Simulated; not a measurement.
# Te4Pd2Cl2, RPBE with spin-orbit coupling: a self-consistent calculation at fixed positions

Program: an electronic-structure code (development build), plane waves with its own PAW datasets. The cell is a known structure type with other elements put in, then strained and with its atoms displaced. It was generated, and needn't be a real material.

## Input

Lengths are in Å, energies in eV and positions fractional. Keys for the starting density, mixing and convergence are left out.

```yaml
crystal:
  lattice:
    - [3.888418, 0.136699, 0.062192]
    - [1.742442, -5.973384, -0.032657]
    - [-0.135723, -0.094262, -8.543282]
  atoms:
    - { symbol: Te, position: [0.632614, 0.800243, 0.957578] }
    - { symbol: Te, position: [0.388539, 0.207501, 0.455031] }
    - { symbol: Te, position: [0.384762, 0.230473, 0.055147] }
    - { symbol: Te, position: [0.638476, 0.781366, 0.550386] }
    - { symbol: Pd, position: [0.052694, 0.838615, 0.754183] }
    - { symbol: Pd, position: [0.885984, 0.179361, 0.251466] }
    - { symbol: Cl, position: [0.866702, 0.294099, 0.756886] }
    - { symbol: Cl, position: [0.181377, 0.655104, 0.255077] }
kpoints:
  mp_grid: { grid: [5, 3, 2], shift: [0.0, 0.5, 0.5] }
magnetization:
  noncollinear: true
  spin_orbit: true
scf:
  occupations: { method: cold, width: 0.0778 }
hamiltonian:
  pseudopotentials: { kind: paw_fr }
  xc: rpbe
basis:
  ecutwfc: 420
```

## Result

- Free energy: -44098.8810 eV per cell, -5512.3601 eV per atom (its zero depends on the PAW datasets)
- Energy extrapolated to zero smearing: -44098.8806 eV per cell
- Valence electrons: 114
- k-points at the start of the run: 15
- Spin: spinor wavefunctions, with every site's spin moment under 0.01 μB

Electrons near each atom are the smooth valence density's integral over a sphere (radii in Å: Te 1.40, Pd 1.40, Cl 1.28). The spheres may overlap, only waves up to 11 Å⁻¹ are summed, and the values aren't ionic charges.

| Atom | Electrons |
|---|---|
| Te 1 | 14.09 |
| Te 2 | 14.09 |
| Te 3 | 14.09 |
| Te 4 | 14.12 |
| Pd 5 | 17.45 |
| Pd 6 | 17.44 |
| Cl 7 | 6.15 |
| Cl 8 | 6.15 |

Long-wave Fourier components of the smooth valence density, as its integral over the cell times exp(-iG·r), in electrons:

| h k l | d, Å | Re | Im |
|---|---|---|---|
| 0 0 1 | 8.539 | 0.28 | -0.67 |
| 0 1 0 | 6.030 | 22.5 | -2.03 |
| 0 1 1 | 4.973 | -31.7 | 3.23 |
| 0 1 -1 | 4.880 | 31.2 | -3.57 |
| 0 0 2 | 4.269 | 0.12 | -0.44 |
| 1 0 0 | 3.769 | -3.36 | 5.97 |
| 1 1 0 | 3.623 | -9.18 | 6.78 |
| 0 1 2 | 3.518 | -1.42 | 2.94 |
| 1 0 -1 | 3.495 | 3.29 | -4.58 |
| 0 1 -2 | 3.452 | -0.55 | 0.30 |
| 1 0 1 | 3.403 | -2.66 | 4.29 |
| 1 1 -1 | 3.363 | 0.24 | 3.52 |
| 1 1 1 | 3.308 | 0.84 | -0.65 |
| 0 2 0 | 3.015 | -50.3 | 2.04 |

This state isn't known to be the ground state.
